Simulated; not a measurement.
# I2Zn2O7H2, PBE: a self-consistent calculation at fixed positions

Program: an electronic-structure code (development build), plane waves with its own PAW datasets. The cell is a crystal's, with a point defect. It was generated, and needn't be a real material.

## Input

Lengths are in Å, energies in eV and positions fractional. Keys for the starting density, mixing and convergence are left out.

```yaml
crystal:
  lattice:
    - [4.638172, -0.00696, 0.005041]
    - [2.32745, -5.594216, 0.001482]
    - [-0.004741, -0.001173, -6.278256]
  atoms:
    - { symbol: I, position: [0.7763, 0.395519, 0.647589] }
    - { symbol: I, position: [0.158994, 0.6062, 0.144013] }
    - { symbol: Zn, position: [0.461466, 0.999905, 0.90192] }
    - { symbol: Zn, position: [0.465256, 0.995518, 0.393912] }
    - { symbol: O, position: [0.693021, 0.121617, 0.639259] }
    - { symbol: O, position: [0.810153, 0.88766, 0.149644] }
    - { symbol: O, position: [0.039667, 0.323396, 0.426811] }
    - { symbol: O, position: [0.345676, 0.685529, 0.926397] }
    - { symbol: O, position: [0.584675, 0.315816, 0.428376] }
    - { symbol: O, position: [0.887812, 0.681852, 0.930024] }
    - { symbol: O, position: [0.379979, 0.824914, 0.647049] }
    - { symbol: H, position: [0.027738, 0.335457, 0.149933] }
    - { symbol: H, position: [0.371832, 0.672315, 0.632935] }
kpoints:
  mp_grid: { grid: [4, 3, 3], shift: [0.0, 0.0, 0.5] }
magnetization:
  spin_polarized: false
scf:
  occupations: { method: fermi_dirac }
  lower_state_search: "off"
hamiltonian:
  pseudopotentials: { kind: paw }
  xc: pbe
basis:
  ecutwfc: 420
```

## Result

- Free energy: -25642.3562 eV per cell, -1972.4889 eV per atom (its zero depends on the PAW datasets)
- Energy extrapolated to zero smearing: -25642.2563 eV per cell
- Valence electrons: 102
- k-points at the start of the run: 19
- Spin: not polarised

Electrons near each atom are the smooth valence density's integral over a sphere (radii in Å: I 1.40, Zn 1.40, O 0.95, H 0.66). The spheres may overlap, only waves up to 11 Å⁻¹ are summed, and the values aren't ionic charges.

| Atom | Electrons |
|---|---|
| I 1 | 16.23 |
| I 2 | 16.31 |
| Zn 3 | 11.22 |
| Zn 4 | 11.25 |
| O 5 | 5.73 |
| O 6 | 5.76 |
| O 7 | 5.79 |
| O 8 | 5.81 |
| O 9 | 5.78 |
| O 10 | 5.83 |
| O 11 | 5.87 |
| H 12 | 0.55 |
| H 13 | 1.16 |

Long-wave Fourier components of the smooth valence density, as its integral over the cell times exp(-iG·r), in electrons:

| h k l | d, Å | Re | Im |
|---|---|---|---|
| 0 0 1 | 6.278 | -3.06 | 3.95 |
| 0 1 0 | 5.591 | -0.40 | 5.21 |
| 1 1 0 | 4.289 | -8.58 | 0.85 |
| 1 0 0 | 4.280 | -11.9 | 3.25 |
| 0 1 1 | 4.176 | 3.40 | 27.8 |
| 0 1 -1 | 4.175 | -5.82 | 25.5 |
| 1 1 -1 | 3.544 | -26.4 | 8.68 |
| 1 0 -1 | 3.539 | 20.0 | -3.19 |
| 1 1 1 | 3.539 | 12.6 | 25.2 |
| 1 0 1 | 3.533 | -4.33 | -21.6 |
| 0 0 2 | 3.139 | 7.02 | -3.31 |
| 1 2 0 | 2.910 | -28.8 | -3.22 |
| 1 -1 0 | 2.901 | -39.1 | -0.88 |
| 0 2 0 | 2.795 | 7.42 | 4.21 |

This state isn't known to be the ground state.
